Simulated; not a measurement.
# Nd2Mg3Ba, PBE: a self-consistent calculation at fixed positions

Program: an electronic-structure code (development build), plane waves with its own PAW datasets. The cell is a crystal's, with a point defect. It was generated, and needn't be a real material.

## Input

Lengths are in Å, energies in eV and positions fractional. Keys for the starting density, mixing and convergence are left out.

```yaml
crystal:
  lattice:
    - [-0.029342, 4.702791, 4.773765]
    - [4.693715, -0.095503, 4.839926]
    - [4.602843, 4.67808, -0.004631]
  atoms:
    - { symbol: Nd, position: [0.012106, 0.957561, 0.016106] }
    - { symbol: Nd, position: [0.258239, 0.250676, 0.230226] }
    - { symbol: Mg, position: [0.604942, 0.630869, 0.62059] }
    - { symbol: Ba, position: [0.115793, 0.617861, 0.614219] }
    - { symbol: Mg, position: [0.620122, 0.627181, 0.1078] }
    - { symbol: Mg, position: [0.635408, 0.145024, 0.607113] }
kpoints:
  mp_grid: { grid: [4, 3, 4], shift: [0.0, 0.0, 0.0] }
magnetization:
  spin_polarized: false
scf:
  occupations: { method: fermi_dirac, width: 0.016 }
  lower_state_search: "off"
hamiltonian:
  pseudopotentials: { kind: paw }
  xc: pbe
basis:
  ecutwfc: 420
```

## Result

- Free energy: -26377.4390 eV per cell, -4396.2398 eV per atom (its zero depends on the PAW datasets)
- Energy extrapolated to zero smearing: -26377.4135 eV per cell
- Valence electrons: 68
- k-points at the start of the run: 26
- Spin: not polarised

Electrons near each atom are the smooth valence density's integral over a sphere (radii in Å: Nd 1.40, Mg 1.40, Ba 1.40). The spheres may overlap, only waves up to 11 Å⁻¹ are summed, and the values aren't ionic charges.

| Atom | Electrons |
|---|---|
| Nd 1 | 11.44 |
| Nd 2 | 11.42 |
| Mg 3 | 8.82 |
| Ba 4 | 7.45 |
| Mg 5 | 8.82 |
| Mg 6 | 8.80 |

Long-wave Fourier components of the smooth valence density, as its integral over the cell times exp(-iG·r), in electrons:

| h k l | d, Å | Re | Im |
|---|---|---|---|
| 0 1 0 | 5.566 | -1.54 | 2.61 |
| 1 0 0 | 5.465 | -3.78 | 1.81 |
| 0 0 1 | 5.423 | 0.38 | -1.18 |
| 1 1 1 | 5.418 | -0.68 | 0.26 |
| 1 1 0 | 4.809 | 1.73 | 0.09 |
| 1 0 1 | 4.737 | -0.39 | -4.79 |
| 0 1 1 | 4.662 | -0.14 | 2.78 |
| 0 1 -1 | 3.399 | 11.2 | 3.83 |
| 1 2 1 | 3.368 | 11.0 | 5.67 |
| 1 -1 0 | 3.365 | 17.6 | -1.81 |
| 2 1 1 | 3.350 | 18.2 | -2.40 |
| 1 0 -1 | 3.326 | 17.7 | -1.07 |
| 1 1 2 | 3.281 | 11.0 | -0.32 |
| 1 2 0 | 2.916 | 19.9 | 19.7 |

This state isn't known to be the ground state.
